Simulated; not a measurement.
# Bi2PrO4Br, PBEsol +U: a self-consistent calculation at fixed positions

Program: an electronic-structure code (development build), plane waves with its own PAW datasets. The cell is a crystal's, with a point defect. It was generated, and needn't be a real material.

## Input

Lengths are in Å, energies in eV and positions fractional. Keys for the starting density, mixing and convergence are left out.

```yaml
crystal:
  lattice:
    - [3.92762, -0.032817, -0.101039]
    - [-0.032817, 3.963279, 0.046352]
    - [-0.236875, 0.108668, 9.230911]
  atoms:
    - { symbol: Bi, position: [0.495089, 0.501117, 0.72301] }
    - { symbol: Bi, position: [0.499364, 0.514782, 0.271171] }
    - { symbol: Pr, position: [0.008723, 0.995239, 0.997041] }
    - { symbol: O, position: [0.006533, 0.001018, 0.503283] }
    - { symbol: Br, position: [0.497206, 0.011367, 0.838719] }
    - { symbol: O, position: [0.009646, 0.501034, 0.833233] }
    - { symbol: O, position: [0.496772, 0.989183, 0.16037] }
    - { symbol: O, position: [0.002058, 0.498008, 0.153434] }
kpoints:
  mp_grid: { grid: [5, 5, 2], shift: [0.0, 0.0, 0.0] }
magnetization:
  spin_polarized: false
scf:
  occupations: { method: fermi_dirac, width: 0.065 }
hamiltonian:
  pseudopotentials: { kind: paw }
  xc: pbesol
  hubbard:
    projectors: all-electron-ortho-atomic
    sites: [{ species: Pr, l: f, u_eff: 2.86 }]
basis:
  ecutwfc: 420
```

## Result

- Free energy: -36296.1778 eV per cell, -4537.0222 eV per atom (its zero depends on the PAW datasets)
- Energy extrapolated to zero smearing: -36296.1677 eV per cell
- Valence electrons: 74
- k-points at the start of the run: 26
- Spin: not polarised

Electrons near each atom are the smooth valence density's integral over a sphere (radii in Å: Bi 1.40, Pr 1.40, O 0.95, Br 1.40). The spheres may overlap, only waves up to 11 Å⁻¹ are summed, and the values aren't ionic charges.

| Atom | Electrons |
|---|---|
| Bi 1 | 13.25 |
| Bi 2 | 12.71 |
| Pr 3 | 10.76 |
| O 4 | 5.27 |
| Br 5 | 7.20 |
| O 6 | 5.70 |
| O 7 | 5.68 |
| O 8 | 5.66 |

Eigenvalues of the Hubbard occupation matrices (for one spin):

- Pr 3 4f: 0.02 0.02 0.03 0.03 0.03 0.08 0.97

Long-wave Fourier components of the smooth valence density, as its integral over the cell times exp(-iG·r), in electrons:

| h k l | d, Å | Re | Im |
|---|---|---|---|
| 0 0 1 | 9.220 | 14.2 | 0.91 |
| 0 0 2 | 4.610 | -15.5 | -1.67 |
| 0 1 0 | 3.962 | -7.80 | 1.20 |
| 1 0 0 | 3.923 | -5.75 | -1.52 |
| 1 0 -1 | 3.678 | 5.25 | -1.89 |
| 0 1 1 | 3.671 | 5.59 | -0.84 |
| 0 1 -1 | 3.610 | 3.07 | 1.17 |
| 1 0 1 | 3.546 | 5.93 | 1.13 |
| 0 0 3 | 3.073 | -8.29 | -0.27 |
| 1 0 -2 | 3.066 | 24.9 | -1.73 |
| 0 1 2 | 3.039 | 26.3 | -1.16 |
| 0 1 -2 | 2.971 | 25.2 | -0.03 |
| 1 0 2 | 2.915 | 23.7 | 1.74 |
| 1 -1 0 | 2.810 | 8.41 | 0.71 |

This state isn't known to be the ground state.
